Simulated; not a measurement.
# Fe6Lu2, r2SCAN: a self-consistent calculation at fixed positions

Program: an electronic-structure code (development build), plane waves with its own PAW datasets. The cell is a known structure type with other elements put in, at an estimated volume. It was generated, and needn't be a real material.

## Input

Lengths are in Å, energies in eV and positions fractional. Keys for the starting density, mixing and convergence are left out.

```yaml
crystal:
  lattice:
    - [3.027467, 4.459366, 0.0]
    - [3.027467, -4.459366, 0.0]
    - [0.0, 0.0, -4.045952]
  atoms:
    - { symbol: Fe, position: [0.3079, 0.1179, 0.75] }
    - { symbol: Fe, position: [0.6921, 0.8821, 0.25] }
    - { symbol: Fe, position: [0.1179, 0.3079, 0.25] }
    - { symbol: Fe, position: [0.8821, 0.6921, 0.75] }
    - { symbol: Lu, position: [0.3679, 0.6321, 0.75] }
    - { symbol: Lu, position: [0.6321, 0.3679, 0.25] }
    - { symbol: Fe, position: [0.8249, 0.1751, 0.75] }
    - { symbol: Fe, position: [0.1751, 0.8249, 0.25] }
kpoints:
  mp_grid: { grid: [4, 4, 5], shift: [0.0, 0.0, 0.0] }
magnetization:
  spin_polarized: false
scf:
  occupations: { method: fermi_dirac }
  lower_state_search: "off"
hamiltonian:
  pseudopotentials: { kind: paw }
  xc: r2scan
basis:
  ecutwfc: 500
```

## Result

- Free energy: -56395.0073 eV per cell, -7049.3759 eV per atom (its zero depends on the PAW datasets)
- Energy extrapolated to zero smearing: -56394.6904 eV per cell
- Valence electrons: 146
- k-points at the start of the run: 21
- Spin: not polarised

Electrons near each atom are the smooth valence density's integral over a sphere (radii in Å: Fe 1.40, Lu 1.40). The spheres may overlap, only waves up to 11 Å⁻¹ are summed, and the values aren't ionic charges.

| Atom | Electrons |
|---|---|
| Fe 1 | 15.90 |
| Fe 2 | 15.90 |
| Fe 3 | 15.90 |
| Fe 4 | 15.90 |
| Lu 5 | 23.40 |
| Lu 6 | 23.40 |
| Fe 7 | 15.86 |
| Fe 8 | 15.86 |

Long-wave Fourier components of the smooth valence density, as the integral over the cell of the density times exp(-iG·r), in electrons:

| h k l | d, Å | Re | Im |
|---|---|---|---|
| 0 1 0 | 5.010 | -5.48 | 0.00 |
| 1 0 0 | 5.010 | -5.48 | 0.00 |
| 1 -1 0 | 4.459 | 0.32 | 0.00 |
| 0 1 1 | 3.148 | -11.3 | 0.00 |
| 0 1 -1 | 3.148 | 11.3 | 0.00 |
| 1 0 1 | 3.148 | 11.3 | 0.00 |
| 1 0 -1 | 3.148 | -11.3 | 0.00 |
| 1 1 0 | 3.027 | 16.5 | 0.00 |
| 1 -1 1 | 2.996 | -10.2 | 0.00 |
| 1 -1 -1 | 2.996 | 10.2 | 0.00 |
| 1 -2 0 | 2.669 | 2.32 | 0.00 |
| 2 -1 0 | 2.669 | 2.32 | 0.00 |
| 0 2 0 | 2.505 | -28.1 | 0.00 |
| 2 0 0 | 2.505 | -28.1 | 0.00 |

This state isn't known to be the ground state. Spin polarisation was switched off, and a magnetic state may lie much lower.
